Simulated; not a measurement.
# MgCl2OH4, PBE: a self-consistent calculation at fixed positions

Program: an electronic-structure code (development build), plane waves with its own PAW datasets. The cell is a crystal's, with a point defect. It was generated, and needn't be a real material.

## Input

Lengths are in Å, energies in eV and positions fractional. Keys for the starting density, mixing and convergence are left out.

```yaml
crystal:
  lattice:
    - [3.779702, 4.354289, 0.083489]
    - [3.80486, -4.376085, -0.004976]
    - [0.517972, -0.038845, -3.634371]
  atoms:
    - { symbol: Mg, position: [0.997253, 0.002603, 0.000486] }
    - { symbol: Cl, position: [0.239323, 0.236695, 0.445803] }
    - { symbol: Cl, position: [0.761719, 0.764143, 0.563808] }
    - { symbol: O, position: [0.765604, 0.230492, 0.994321] }
    - { symbol: H, position: [0.413556, 0.797925, 0.97751] }
    - { symbol: H, position: [0.200849, 0.591362, 0.023894] }
    - { symbol: H, position: [0.590094, 0.198771, 0.019936] }
    - { symbol: H, position: [0.801804, 0.408577, 0.976532] }
kpoints:
  mp_grid: { grid: [3, 3, 5], shift: [0.0, 0.5, 0.5] }
magnetization:
  spin_polarized: false
scf:
  occupations: { method: fermi_dirac }
  lower_state_search: "off"
hamiltonian:
  pseudopotentials: { kind: paw }
  xc: pbe
basis:
  ecutwfc: 420
```

## Result

- Free energy: -4716.5318 eV per cell, -589.5665 eV per atom (its zero depends on the PAW datasets)
- Energy extrapolated to zero smearing: -4716.5318 eV per cell
- Valence electrons: 34
- k-points at the start of the run: 23
- Spin: not polarised

Electrons near each atom are the smooth valence density's integral over a sphere (radii in Å: Mg 1.40, Cl 1.28, O 0.95, H 0.66). The spheres may overlap, only waves up to 11 Å⁻¹ are summed, and the values aren't ionic charges.

| Atom | Electrons |
|---|---|
| Mg 1 | 8.99 |
| Cl 2 | 6.21 |
| Cl 3 | 6.21 |
| O 4 | 5.96 |
| H 5 | 0.44 |
| H 6 | 0.45 |
| H 7 | 0.96 |
| H 8 | 0.91 |

Long-wave Fourier components of the smooth valence density, as its integral over the cell times exp(-iG·r), in electrons:

| h k l | d, Å | Re | Im |
|---|---|---|---|
| 0 1 0 | 5.705 | 9.47 | -5.57 |
| 1 0 0 | 5.689 | 9.13 | 5.60 |
| 1 -1 0 | 4.364 | 10.9 | 1.67 |
| 1 1 0 | 3.760 | 4.55 | 0.18 |
| 0 0 1 | 3.639 | 6.57 | 0.42 |
| 0 1 1 | 3.238 | 3.84 | -4.46 |
| 1 0 1 | 3.192 | 3.49 | 4.68 |
| 1 0 -1 | 2.953 | 9.09 | 4.45 |
| 0 1 -1 | 2.922 | 8.71 | -4.27 |
| 0 2 0 | 2.853 | -4.34 | -1.44 |
| 2 0 0 | 2.845 | -4.36 | 1.30 |
| 1 -1 -1 | 2.824 | -4.78 | 1.36 |
| 1 1 1 | 2.804 | 17.5 | 0.05 |
| 1 -1 1 | 2.767 | -4.64 | 1.36 |

This state isn't known to be the ground state.
